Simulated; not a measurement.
# Ir4CuGe, PBE: a self-consistent calculation at fixed positions

Program: an electronic-structure code (development build), plane waves with its own PAW datasets. The cell is a stack of two films. It was generated, and needn't be a real material.

## Input

Lengths are in Å, energies in eV and positions fractional. Keys for the starting density, mixing and convergence are left out.

```yaml
crystal:
  lattice:
    - [2.809845, -0.015836, -0.003103]
    - [-0.673511, 3.656924, 0.001553]
    - [-0.009093, 0.001867, 8.255076]
  atoms:
    - { symbol: Ir, position: [0.578088, 0.28396, 0.070617] }
    - { symbol: Ir, position: [0.260563, 0.70738, 0.226319] }
    - { symbol: Ir, position: [0.010246, 0.123336, 0.378043] }
    - { symbol: Ir, position: [0.720075, 0.593136, 0.521063] }
    - { symbol: Cu, position: [0.412797, 0.994961, 0.702477] }
    - { symbol: Ge, position: [0.914191, 0.53444, 0.864784] }
kpoints:
  mp_grid: { grid: [6, 5, 2], shift: [0.0, 0.5, 0.5] }
magnetization:
  spin_polarized: false
scf:
  occupations: { method: fermi_dirac }
  lower_state_search: "off"
hamiltonian:
  pseudopotentials: { kind: paw }
  xc: pbe
basis:
  ecutwfc: 420
```

## Result

- Free energy: -58654.2631 eV per cell, -9775.7105 eV per atom (its zero depends on the PAW datasets)
- Energy extrapolated to zero smearing: -58654.1638 eV per cell
- Valence electrons: 101
- k-points at the start of the run: 30
- Spin: not polarised

Electrons near each atom are the smooth valence density's integral over a sphere (radii in Å: Ir 1.40, Cu 1.40, Ge 1.40). The spheres may overlap, only waves up to 11 Å⁻¹ are summed, and the values aren't ionic charges.

| Atom | Electrons |
|---|---|
| Ir 1 | 16.65 |
| Ir 2 | 16.89 |
| Ir 3 | 16.94 |
| Ir 4 | 16.48 |
| Cu 5 | 18.81 |
| Ge 6 | 13.60 |

Long-wave Fourier components of the smooth valence density, as its integral over the cell times exp(-iG·r), in electrons:

| h k l | d, Å | Re | Im |
|---|---|---|---|
| 0 0 1 | 8.255 | -7.06 | -3.82 |
| 0 0 2 | 4.128 | -6.28 | -2.30 |
| 0 1 0 | 3.653 | -1.70 | 0.94 |
| 0 1 1 | 3.341 | -12.6 | -2.99 |
| 0 1 -1 | 3.340 | -7.84 | -11.6 |
| 1 0 0 | 2.760 | -5.31 | 1.06 |
| 0 0 3 | 2.752 | -0.71 | -7.49 |
| 0 1 2 | 2.736 | -14.7 | -16.0 |
| 0 1 -2 | 2.735 | -18.0 | -3.93 |
| 1 0 -1 | 2.620 | 1.79 | 7.30 |
| 1 0 1 | 2.616 | -7.88 | -8.08 |
| 1 -1 0 | 2.432 | -15.6 | -17.7 |
| 1 -1 -1 | 2.334 | -26.2 | 4.33 |
| 1 -1 1 | 2.331 | 0.94 | -16.7 |

This state isn't known to be the ground state.
